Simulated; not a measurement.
# C6H6, r2SCAN: a self-consistent calculation at fixed positions

Program: an electronic-structure code (development build), plane waves with its own PAW datasets. The system is an isolated atom, molecule or cluster in a periodic box.

## Input

Lengths are in Å, energies in eV and positions fractional. Keys for the starting density, mixing and convergence are left out.

```yaml
crystal:
  lattice:
    - [13.258326, 0.0, 0.0]
    - [0.0, 10.060864, 0.0]
    - [0.0, 0.0, 13.589355]
  atoms:
    - { symbol: C, position: [0.600222984, 0.521394422, 0.445760824] }
    - { symbol: C, position: [0.50918819, 0.551578122, 0.395083315] }
    - { symbol: C, position: [0.416623408, 0.543570353, 0.451429451] }
    - { symbol: C, position: [0.401598437, 0.501986241, 0.546539854] }
    - { symbol: C, position: [0.499203631, 0.483073603, 0.597545078] }
    - { symbol: C, position: [0.589535254, 0.474023141, 0.542360494] }
    - { symbol: H, position: [0.667679989, 0.528993584, 0.413187245] }
    - { symbol: H, position: [0.516918714, 0.56206473, 0.324224889] }
    - { symbol: H, position: [0.355248972, 0.552662764, 0.402279276] }
    - { symbol: H, position: [0.332320011, 0.505555901, 0.583556601] }
    - { symbol: H, position: [0.495598005, 0.43793527, 0.675775111] }
    - { symbol: H, position: [0.654601437, 0.464945174, 0.592864316] }
kpoints:
  mp_grid: { grid: [1, 1, 1], shift: [0.0, 0.0, 0.0] }
magnetization:
  spin_polarized: false
scf:
  occupations: { method: methfessel_paxton, width: 0.0307 }
  lower_state_search: "off"
hamiltonian:
  pseudopotentials: { kind: paw }
  xc: r2scan
basis:
  ecutwfc: 500
```

## Result

- Free energy: -1604.3068 eV per cell, -133.6922 eV per atom (its zero depends on the PAW datasets)
- Energy extrapolated to zero smearing: -1604.3068 eV per cell
- Valence electrons: 30
- k-points at the start of the run: 1
- Spin: not polarised

Electrons near each atom are the smooth valence density's integral over a sphere (radii in Å: C 1.06, H 0.66). The spheres may overlap, only waves up to 11 Å⁻¹ are summed, and the values aren't ionic charges.

| Atom | Electrons |
|---|---|
| C 1 | 4.72 |
| C 2 | 4.68 |
| C 3 | 4.67 |
| C 4 | 4.62 |
| C 5 | 4.43 |
| C 6 | 4.62 |
| H 7 | 1.00 |
| H 8 | 1.04 |
| H 9 | 0.93 |
| H 10 | 0.92 |
| H 11 | 0.80 |
| H 12 | 0.86 |

Long-wave Fourier components of the smooth valence density, as its integral over the cell times exp(-iG·r), in electrons:

| h k l | d, Å | Re | Im |
|---|---|---|---|
| 0 0 1 | 13.589 | -25.4 | -0.51 |
| 1 0 0 | 13.258 | -24.9 | 0.48 |
| 0 1 0 | 10.061 | -27.8 | 2.09 |
| 1 0 1 | 9.490 | 21.3 | 0.08 |
| 1 0 -1 | 9.490 | 20.4 | -0.82 |
| 0 1 1 | 8.086 | 26.1 | -1.43 |
| 0 1 -1 | 8.086 | 21.1 | -2.06 |
| 1 1 0 | 8.015 | 23.7 | -2.24 |
| 1 -1 0 | 8.015 | 22.3 | 1.28 |
| 1 1 1 | 6.903 | -22.7 | 1.69 |
| 1 1 -1 | 6.903 | -17.3 | 1.98 |
| 1 -1 1 | 6.903 | -16.9 | -1.51 |
| 1 -1 -1 | 6.903 | -20.4 | -0.68 |
| 0 0 2 | 6.795 | 14.5 | 0.67 |

This state isn't known to be the ground state.
